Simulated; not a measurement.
# Os2P4, ωPBEh: a self-consistent calculation at fixed positions

Program: an electronic-structure code (development build), plane waves with its own PAW datasets. The cell is strained, with displaced atoms. It was generated, and needn't be a real material. It carries a charge of +2 e.

## Input

Lengths are in Å, energies in eV and positions fractional. Keys for the starting density, mixing and convergence are left out.

```yaml
crystal:
  lattice:
    - [5.166019, -0.025811, 0.066955]
    - [-0.029864, 5.899659, 0.069429]
    - [0.038304, 0.034329, 2.917423]
  atoms:
    - { symbol: Os, position: [0.982687, 0.978275, 0.95321] }
    - { symbol: Os, position: [0.543244, 0.498724, 0.541903] }
    - { symbol: P, position: [0.157725, 0.359159, 0.024182] }
    - { symbol: P, position: [0.815696, 0.59707, 0.96835] }
    - { symbol: P, position: [0.655829, 0.110558, 0.506171] }
    - { symbol: P, position: [0.338595, 0.884876, 0.564138] }
kpoints:
  mp_grid: { grid: [2, 2, 4], shift: [0, 0, 0] }
magnetization:
  spin_polarized: false
scf:
  occupations: { method: cold, width: 0.2079 }
hamiltonian:
  pseudopotentials: { kind: paw }
  xc: wpbeh
total_charge: 2
basis:
  ecutwfc: 420
```

## Result

The hybrid ran on the mesh above. Its free energy and density were then corrected to a 4×3×6 mesh, by adding the change that a PBE run showed between the two meshes.

- Free energy: -25806.6156 eV per cell, -4301.1026 eV per atom (its zero depends on the PAW datasets)
- Valence electrons: 50
- k-points at the start of the run: 12
- Spin: not polarised

Electrons near each atom are the smooth valence density's integral over a sphere (radii in Å: Os 1.40, P 1.39). The spheres may overlap, only waves up to 11 Å⁻¹ are summed, and the values aren't ionic charges.

| Atom | Electrons |
|---|---|
| Os 1 | 15.00 |
| Os 2 | 15.29 |
| P 3 | 4.34 |
| P 4 | 5.65 |
| P 5 | 4.95 |
| P 6 | 4.79 |

Long-wave Fourier components of the smooth valence density, as the integral over the cell of the density times exp(-iG·r), in electrons:

| h k l | d, Å | Re | Im |
|---|---|---|---|
| 0 1 0 | 5.898 | 0.09 | 1.09 |
| 1 0 0 | 5.165 | -0.10 | 5.20 |
| 1 -1 0 | 3.906 | 18.2 | -3.60 |
| 1 1 0 | 3.865 | 17.5 | -1.35 |
| 0 2 0 | 2.949 | 18.1 | 2.46 |
| 0 0 1 | 2.916 | -0.05 | 5.74 |
| 0 1 1 | 2.639 | 10.6 | 1.41 |
| 0 1 -1 | 2.590 | 12.1 | 0.36 |
| 2 0 0 | 2.582 | 11.5 | -2.65 |
| 1 -2 0 | 2.573 | -3.65 | 1.38 |
| 1 0 1 | 2.568 | 15.7 | -1.16 |
| 1 2 0 | 2.549 | 3.12 | 5.47 |
| 1 0 -1 | 2.511 | 16.6 | -1.14 |
| 2 -1 0 | 2.375 | 3.01 | 4.20 |

This state isn't known to be the ground state.
